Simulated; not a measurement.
# CuK3O2, r2SCANh: a self-consistent calculation at fixed positions

Program: an electronic-structure code (development build), plane waves with its own PAW datasets. The cell is a known structure type with other elements put in, then strained and with its atoms displaced. It was generated, and needn't be a real material.

## Input

Lengths are in Å, energies in eV and positions fractional. Keys for the starting density, mixing and convergence are left out.

```yaml
crystal:
  lattice:
    - [0.170153, 4.857698, 0.070998]
    - [4.833865, 0.170153, -0.10086]
    - [2.62894, 2.424575, -5.837129]
  atoms:
    - { symbol: Cu, position: [0.016272, 0.965413, 0.027736], spin: 1.0 }
    - { symbol: K, position: [0.564319, 0.57618, 0.866925] }
    - { symbol: K, position: [0.296409, 0.76463, 0.461064] }
    - { symbol: K, position: [0.795038, 0.258077, 0.45155] }
    - { symbol: O, position: [0.789105, 0.843797, 0.368747] }
    - { symbol: O, position: [0.106161, 0.137639, 0.711064] }
kpoints:
  mp_grid: { grid: [2, 3, 2], shift: [0, 0, 0] }
magnetization:
  spin_polarized: true
scf:
  occupations: { method: fermi_dirac }
hamiltonian:
  pseudopotentials: { kind: paw }
  xc: r2scanh
basis:
  ecutwfc: 500
```

## Result

The hybrid ran on the mesh above. Its free energy and density were then corrected to a 4×4×3 mesh, by adding the change that an r2SCAN run showed between the two meshes.

- Free energy: -12395.0071 eV per cell, -2065.8345 eV per atom (its zero depends on the PAW datasets)
- Valence electrons: 58
- k-points at the start of the run: 8
- Spin: collinear, with every site's spin moment under 0.01 μB

Electrons near each atom are the smooth valence density's integral over a sphere (radii in Å: Cu 1.40, K 1.40, O 0.95). The spheres may overlap, only waves up to 11 Å⁻¹ are summed, and the values aren't ionic charges.

| Atom | Electrons |
|---|---|
| Cu 1 | 18.67 |
| K 2 | 7.82 |
| K 3 | 7.96 |
| K 4 | 7.97 |
| O 5 | 5.64 |
| O 6 | 5.57 |

Long-wave Fourier components of the smooth valence density, as its integral over the cell times exp(-iG·r), in electrons:

| h k l | d, Å | Re | Im |
|---|---|---|---|
| 0 0 1 | 5.816 | 2.42 | -0.19 |
| 1 0 0 | 4.526 | 16.3 | 2.93 |
| 0 1 1 | 4.525 | 14.5 | -2.67 |
| 1 0 1 | 4.424 | 15.8 | -6.96 |
| 0 1 0 | 4.386 | 17.4 | 7.04 |
| 1 1 1 | 3.547 | 19.7 | 1.12 |
| 1 -1 0 | 3.303 | 18.3 | 0.54 |
| 0 1 2 | 3.089 | 4.92 | -2.32 |
| 1 0 -1 | 3.076 | 4.89 | 0.93 |
| 1 1 2 | 3.040 | 22.3 | 2.80 |
| 1 1 0 | 3.016 | 24.3 | -6.99 |
| 1 0 2 | 2.981 | 1.85 | -9.79 |
| 0 1 -1 | 2.958 | 3.58 | 7.62 |
| 1 -1 -1 | 2.939 | 22.3 | -12.6 |

This state isn't known to be the ground state.
